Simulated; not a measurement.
# Mg4Zn8, r2SCAN: a self-consistent calculation at fixed positions

Program: an electronic-structure code (development build), plane waves with its own PAW datasets. The cell is strained, with displaced atoms. It was generated, and needn't be a real material.

## Input

Lengths are in Å, energies in eV and positions fractional. Keys for the starting density, mixing and convergence are left out.

```yaml
crystal:
  lattice:
    - [2.666389, 4.544586, 0.066204]
    - [-2.587926, 4.499286, 0.013004]
    - [0.087599, 0.075301, 8.75589]
  atoms:
    - { symbol: Mg, position: [0.351568, 0.304846, 0.058788] }
    - { symbol: Mg, position: [0.655406, 0.684405, 0.583619] }
    - { symbol: Mg, position: [0.388714, 0.281479, 0.451905] }
    - { symbol: Mg, position: [0.710786, 0.618984, 0.919544] }
    - { symbol: Zn, position: [0.038581, 0.943089, 0.022159] }
    - { symbol: Zn, position: [0.995449, 0.982858, 0.500327] }
    - { symbol: Zn, position: [0.372399, 0.808505, 0.252469] }
    - { symbol: Zn, position: [0.137872, 0.191186, 0.763893] }
    - { symbol: Zn, position: [0.824097, 0.361691, 0.263053] }
    - { symbol: Zn, position: [0.625895, 0.15113, 0.7405] }
    - { symbol: Zn, position: [0.81759, 0.846677, 0.257693] }
    - { symbol: Zn, position: [0.163472, 0.683518, 0.764243] }
kpoints:
  mp_grid: { grid: [4, 4, 2], shift: [0.5, 0.0, 0.5] }
magnetization:
  spin_polarized: false
scf:
  occupations: { method: fermi_dirac, width: 0.0335 }
  lower_state_search: "off"
hamiltonian:
  pseudopotentials: { kind: paw }
  xc: r2scan
basis:
  ecutwfc: 500
```

## Result

- Free energy: -34311.9639 eV per cell, -2859.3303 eV per atom (its zero depends on the PAW datasets)
- Energy extrapolated to zero smearing: -34311.9548 eV per cell
- Valence electrons: 136
- k-points at the start of the run: 16
- Spin: not polarised

Electrons near each atom are the smooth valence density's integral over a sphere (radii in Å: Mg 1.40, Zn 1.40). The spheres may overlap, only waves up to 11 Å⁻¹ are summed, and the values aren't ionic charges.

| Atom | Electrons |
|---|---|
| Mg 1 | 8.82 |
| Mg 2 | 8.91 |
| Mg 3 | 8.85 |
| Mg 4 | 8.89 |
| Zn 5 | 11.34 |
| Zn 6 | 11.31 |
| Zn 7 | 11.36 |
| Zn 8 | 11.38 |
| Zn 9 | 11.32 |
| Zn 10 | 11.39 |
| Zn 11 | 11.41 |
| Zn 12 | 11.40 |

Long-wave Fourier components of the smooth valence density, as its integral over the cell times exp(-iG·r), in electrons:

| h k l | d, Å | Re | Im |
|---|---|---|---|
| 0 0 1 | 8.754 | -0.56 | 1.47 |
| 1 0 0 | 4.576 | 8.30 | 2.62 |
| 1 1 0 | 4.521 | 8.76 | 2.01 |
| 0 1 0 | 4.509 | 14.0 | 3.55 |
| 0 0 2 | 4.377 | -18.6 | 1.42 |
| 1 0 1 | 4.099 | 12.3 | -3.54 |
| 1 1 1 | 4.045 | -7.31 | -4.08 |
| 0 1 -1 | 4.022 | -11.1 | 3.58 |
| 1 0 -1 | 4.013 | -3.86 | -7.37 |
| 0 1 1 | 3.994 | 2.61 | -0.04 |
| 1 1 -1 | 3.989 | 6.60 | 1.80 |
| 1 0 2 | 3.205 | -0.30 | -2.08 |
| 1 1 2 | 3.172 | 5.30 | 4.76 |
| 0 1 -2 | 3.154 | 1.00 | 1.87 |

This state isn't known to be the ground state.
